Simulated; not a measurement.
# Ba2Ti2O6, PBE: a self-consistent calculation at fixed positions

Program: an electronic-structure code (development build), plane waves with its own PAW datasets. The cell matches entry 9014627 of the Crystallography Open Database, at 1.014 times its volume per atom.

## Input

Lengths are in Å, energies in eV and positions fractional. Keys for the starting density, mixing and convergence are left out.

```yaml
crystal:
  lattice:
    - [-3.99954358, 2.84899408, 2.85874024]
    - [0.0, -2.84899408, 2.85874024]
    - [-3.99954358, -2.84899408, -2.85874024]
  atoms:
    - { symbol: Ba, position: [0.0, 0.0, 0.0] }
    - { symbol: Ba, position: [0.5, 0.0, 0.5] }
    - { symbol: Ti, position: [0.00715, 0.5143, 0.49285], spin: 1.0 }
    - { symbol: Ti, position: [0.50715, 0.5143, 0.99285], spin: 1.0 }
    - { symbol: O, position: [0.2445, 0.489, 0.7555] }
    - { symbol: O, position: [0.7445, 0.489, 0.2555] }
    - { symbol: O, position: [0.002215, 0.99223, 0.497785] }
    - { symbol: O, position: [0.502215, 0.99223, 0.997785] }
    - { symbol: O, position: [0.246115, 0.50443, 0.253885] }
    - { symbol: O, position: [0.746115, 0.50443, 0.753885] }
kpoints:
  mp_grid: { grid: [3, 5, 3], shift: [0.5, 0.5, 0.5] }
magnetization:
  spin_polarized: true
scf:
  occupations: { method: gaussian, width: 0.0353 }
hamiltonian:
  pseudopotentials: { kind: paw }
  xc: pbe
total_charge: 1
basis:
  ecutwfc: 420
```

## Result

- Free energy: -20328.9546 eV per cell, -2032.8955 eV per atom (its zero depends on the PAW datasets)
- Energy extrapolated to zero smearing: -20328.9537 eV per cell
- Valence electrons: 79
- k-points at the start of the run: 16
- Spin: collinear
- Total spin moment of the cell: about -0.7 μB

Electrons near each atom are the smooth valence density's integral over a sphere (radii in Å: Ba 1.40, Ti 1.40, O 0.95). The spheres may overlap, only waves up to 11 Å⁻¹ are summed, and the values aren't ionic charges. The spin moments are the program's own, from other spheres that don't overlap.

| Atom | Electrons | Spin moment, μB |
|---|---|---|
| Ba 1 | 7.40 | 0.00 |
| Ba 2 | 7.40 | 0.00 |
| Ti 3 | 11.59 | 0.03 |
| Ti 4 | 11.59 | 0.03 |
| O 5 | 5.63 | -0.15 |
| O 6 | 5.63 | -0.15 |
| O 7 | 5.64 | -0.07 |
| O 8 | 5.64 | -0.07 |
| O 9 | 5.63 | -0.14 |
| O 10 | 5.63 | -0.14 |

Long-wave Fourier components of the smooth valence density, as its integral over the cell times exp(-iG·r), in electrons:

| h k l | d, Å | Re | Im |
|---|---|---|---|
| 0 1 0 | 4.036 | -16.8 | 1.66 |
| 1 0 -1 | 4.036 | -16.9 | 1.66 |
| 1 0 1 | 3.999 | -17.0 | 0.00 |
| 1 1 -1 | 2.859 | 11.0 | -1.69 |
| 1 -1 -1 | 2.849 | 11.3 | 0.00 |
| 0 0 2 | 2.841 | 11.2 | 2.53 |
| 1 1 1 | 2.841 | 11.2 | -2.53 |
| 1 -1 1 | 2.841 | 11.2 | 2.53 |
| 2 0 0 | 2.841 | 11.2 | -2.53 |
| 0 1 -2 | 2.326 | 14.2 | 3.40 |
| 2 1 0 | 2.326 | 14.2 | 3.40 |
| 0 1 2 | 2.321 | 14.0 | 0.00 |
| 2 -1 0 | 2.321 | 14.0 | 0.00 |
| 0 2 0 | 2.018 | 29.6 | -0.59 |

This state isn't known to be the ground state.
